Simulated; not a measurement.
# Pb2O7N2F2, a composed functional: a self-consistent calculation at fixed positions

Program: an electronic-structure code (development build), plane waves with its own PAW datasets. The cell is disordered. It was generated, and needn't be a real material.

## Input

Lengths are in Å, energies in eV and positions fractional. Keys for the starting density, mixing and convergence are left out.

```yaml
crystal:
  lattice:
    - [6.372398, -0.396963, -0.79647]
    - [-0.787108, 5.303617, -0.418671]
    - [-0.554318, -1.191808, 5.941683]
  atoms:
    - { symbol: Pb, position: [0.850763, 0.582353, 0.955193] }
    - { symbol: Pb, position: [0.678223, 0.273998, 0.349377] }
    - { symbol: O, position: [0.232954, 0.403629, 0.909725] }
    - { symbol: O, position: [0.28049, 0.828264, 0.295342] }
    - { symbol: O, position: [0.013164, 0.999895, 0.390925] }
    - { symbol: O, position: [0.608092, 0.789975, 0.503006] }
    - { symbol: O, position: [0.601563, 0.971137, 0.870236] }
    - { symbol: O, position: [0.186997, 0.215415, 0.187748] }
    - { symbol: "N", position: [0.116546, 0.631743, 0.52674] }
    - { symbol: "N", position: [0.419252, 0.488168, 0.649213] }
    - { symbol: F, position: [0.189084, 0.92484, 0.873565] }
    - { symbol: F, position: [0.348419, 0.07415, 0.652497] }
    - { symbol: O, position: [0.926485, 0.082786, 0.731626] }
kpoints:
  mp_grid: { grid: [3, 4, 3], shift: [0.5, 0.5, 0.5] }
magnetization:
  spin_polarized: false
scf:
  occupations: { method: fermi_dirac }
  lower_state_search: "off"
hamiltonian:
  pseudopotentials: { kind: paw }
  xc: { exchange: { slater: 0.34, pbe: 0.66 }, correlation: pbe }
basis:
  ecutwfc: 420
```

## Result

- Free energy: -29776.1067 eV per cell, -2290.4697 eV per atom (its zero depends on the PAW datasets)
- Energy extrapolated to zero smearing: -29775.8527 eV per cell
- Valence electrons: 94
- k-points at the start of the run: 18
- Spin: not polarised

Electrons near each atom are the smooth valence density's integral over a sphere (radii in Å: Pb 1.40, O 0.95, N 1.02, F 0.96). The spheres may overlap, only waves up to 11 Å⁻¹ are summed, and the values aren't ionic charges.

| Atom | Electrons |
|---|---|
| Pb 1 | 11.64 |
| Pb 2 | 11.65 |
| O 3 | 5.11 |
| O 4 | 5.09 |
| O 5 | 5.14 |
| O 6 | 5.15 |
| O 7 | 5.16 |
| O 8 | 5.10 |
| N 9 | 3.99 |
| N 10 | 4.01 |
| F 11 | 6.43 |
| F 12 | 6.41 |
| O 13 | 5.11 |

Long-wave Fourier components of the smooth valence density, as its integral over the cell times exp(-iG·r), in electrons:

| h k l | d, Å | Re | Im |
|---|---|---|---|
| 1 0 0 | 6.087 | 3.21 | -4.36 |
| 0 0 1 | 5.676 | -3.25 | 6.99 |
| 0 1 0 | 5.019 | 9.45 | -2.47 |
| 1 0 -1 | 4.833 | 5.41 | 0.16 |
| 0 1 -1 | 4.509 | -1.51 | -1.24 |
| 1 -1 0 | 4.490 | -2.00 | -10.2 |
| 1 0 1 | 3.695 | 11.8 | -1.91 |
| 1 -1 1 | 3.668 | -1.83 | 0.38 |
| 1 1 -1 | 3.580 | -13.5 | 7.37 |
| 1 1 0 | 3.455 | 0.62 | -5.41 |
| 1 -1 -1 | 3.391 | 4.71 | -8.95 |
| 0 1 1 | 3.292 | -11.3 | 3.97 |
| 2 0 0 | 3.044 | -12.7 | -5.76 |
| 2 0 -1 | 3.035 | 1.62 | -0.10 |

This state isn't known to be the ground state.
